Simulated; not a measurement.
# KRh2Ag2, a composed functional: a self-consistent calculation at fixed positions

Program: an electronic-structure code (development build), plane waves with its own PAW datasets. The cell is a known structure type with other elements put in, then strained and with its atoms displaced. It was generated, and needn't be a real material.

## Input

Lengths are in Å, energies in eV and positions fractional. Keys for the starting density, mixing and convergence are left out.

```yaml
crystal:
  lattice:
    - [0.038856, 4.122534, 0.118426]
    - [3.992588, 0.038856, 0.07434]
    - [1.891446, 1.882718, -6.633885]
  atoms:
    - { symbol: K, position: [0.998189, 0.018893, 0.999853] }
    - { symbol: Rh, position: [0.742715, 0.238992, 0.503145] }
    - { symbol: Rh, position: [0.256677, 0.738412, 0.500303] }
    - { symbol: Ag, position: [0.367508, 0.361788, 0.273295] }
    - { symbol: Ag, position: [0.632316, 0.647358, 0.713371] }
kpoints:
  mp_grid: { grid: [5, 5, 3], shift: [0.0, 0.0, 0.0] }
magnetization:
  spin_polarized: false
scf:
  occupations: { method: fermi_dirac }
  lower_state_search: "off"
hamiltonian:
  pseudopotentials: { kind: paw }
  xc: { exchange: r2scan, correlation: pbesol }
basis:
  ecutwfc: 500
```

## Result

- Free energy: -29613.1867 eV per cell, -5922.6373 eV per atom (its zero depends on the PAW datasets)
- Energy extrapolated to zero smearing: -29613.0821 eV per cell
- Valence electrons: 81
- k-points at the start of the run: 38
- Spin: not polarised

Electrons near each atom are the smooth valence density's integral over a sphere (radii in Å: K 1.40, Rh 1.40, Ag 1.40). The spheres may overlap, only waves up to 11 Å⁻¹ are summed, and the values aren't ionic charges.

| Atom | Electrons |
|---|---|
| K 1 | 7.85 |
| Rh 2 | 16.33 |
| Rh 3 | 16.33 |
| Ag 4 | 18.32 |
| Ag 5 | 18.42 |

Long-wave Fourier components of the smooth valence density, as its integral over the cell times exp(-iG·r), in electrons:

| h k l | d, Å | Re | Im |
|---|---|---|---|
| 0 0 1 | 6.718 | -29.7 | 0.07 |
| 1 0 0 | 4.001 | -15.0 | 0.05 |
| 1 0 1 | 3.874 | -10.6 | -0.67 |
| 0 1 0 | 3.863 | -12.3 | -0.21 |
| 0 1 1 | 3.788 | -12.7 | -0.93 |
| 0 0 2 | 3.359 | 3.45 | -2.61 |
| 1 0 -1 | 3.122 | 28.5 | -0.85 |
| 0 1 -1 | 3.034 | 27.3 | -2.21 |
| 1 0 2 | 2.948 | 26.7 | 1.96 |
| 0 1 2 | 2.927 | 25.9 | 0.60 |
| 1 1 1 | 2.891 | 8.67 | -1.47 |
| 1 -1 0 | 2.840 | 8.53 | 2.75 |
| 1 1 0 | 2.722 | 20.5 | 1.05 |
| 1 -1 -1 | 2.629 | 20.5 | -0.48 |

This state isn't known to be the ground state.
